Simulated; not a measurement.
# Co8B2Nd2, revPBE: a self-consistent calculation at fixed positions

Program: an electronic-structure code (development build), plane waves with its own PAW datasets. The cell matches entry 1511070 of the Crystallography Open Database, at 0.988 times its volume per atom.

## Input

Lengths are in Å, energies in eV and positions fractional. Keys for the starting density, mixing and convergence are left out.

```yaml
crystal:
  lattice:
    - [2.536544, 4.39342, 0.0]
    - [-2.536544, 4.39342, 0.0]
    - [0.0, 0.0, 6.828851]
  atoms:
    - { symbol: Co, position: [0.3333, 0.3334, 0.0] }
    - { symbol: Co, position: [0.6666, 0.6667, 0.0] }
    - { symbol: B, position: [0.3333, 0.3334, 0.5] }
    - { symbol: B, position: [0.6666, 0.6667, 0.5] }
    - { symbol: Co, position: [0.5, 0.5, 0.285] }
    - { symbol: Co, position: [0.5, 0.0, 0.285] }
    - { symbol: Co, position: [0.0, 0.5, 0.285] }
    - { symbol: Co, position: [0.0, 0.5, 0.715] }
    - { symbol: Co, position: [0.5, 0.0, 0.715] }
    - { symbol: Co, position: [0.5, 0.5, 0.715] }
    - { symbol: Nd, position: [0.0, 0.0, 0.0] }
    - { symbol: Nd, position: [0.0, 0.0, 0.5] }
kpoints:
  mp_grid: { grid: [4, 4, 3], shift: [0.0, 0.0, 0.0] }
magnetization:
  spin_polarized: false
scf:
  occupations: { method: fermi_dirac }
  lower_state_search: "off"
hamiltonian:
  pseudopotentials: { kind: paw }
  xc: revpbe
basis:
  ecutwfc: 420
```

## Result

- Free energy: -56027.0408 eV per cell, -4668.9201 eV per atom (its zero depends on the PAW datasets)
- Energy extrapolated to zero smearing: -56026.4120 eV per cell
- Valence electrons: 170
- k-points at the start of the run: 14
- Spin: not polarised

Electrons near each atom are the smooth valence density's integral over a sphere (radii in Å: Co 1.39, B 1.15, Nd 1.40). The spheres may overlap, only waves up to 11 Å⁻¹ are summed, and the values aren't ionic charges.

| Atom | Electrons |
|---|---|
| Co 1 | 16.82 |
| Co 2 | 16.82 |
| B 3 | 3.06 |
| B 4 | 3.06 |
| Co 5 | 17.12 |
| Co 6 | 17.12 |
| Co 7 | 17.12 |
| Co 8 | 17.12 |
| Co 9 | 17.12 |
| Co 10 | 17.12 |
| Nd 11 | 11.68 |
| Nd 12 | 11.67 |

Long-wave Fourier components of the smooth valence density, as its integral over the cell times exp(-iG·r), in electrons:

| h k l | d, Å | Re | Im |
|---|---|---|---|
| 0 0 1 | 6.829 | 5.84 | 0.00 |
| 0 1 0 | 4.393 | -27.0 | 0.01 |
| 1 0 0 | 4.393 | -27.0 | -0.01 |
| 1 1 0 | 4.393 | -27.0 | 0.00 |
| 0 1 1 | 3.695 | -6.00 | 0.00 |
| 0 1 -1 | 3.695 | -6.00 | 0.00 |
| 1 0 1 | 3.695 | -6.00 | 0.00 |
| 1 0 -1 | 3.695 | -6.00 | 0.00 |
| 1 1 1 | 3.695 | -5.99 | 0.00 |
| 1 1 -1 | 3.695 | -5.99 | 0.00 |
| 0 0 2 | 3.414 | -27.3 | 0.00 |
| 0 1 2 | 2.696 | 19.7 | 0.00 |
| 0 1 -2 | 2.696 | 19.7 | 0.00 |
| 1 0 2 | 2.696 | 19.7 | 0.00 |

This state isn't known to be the ground state.
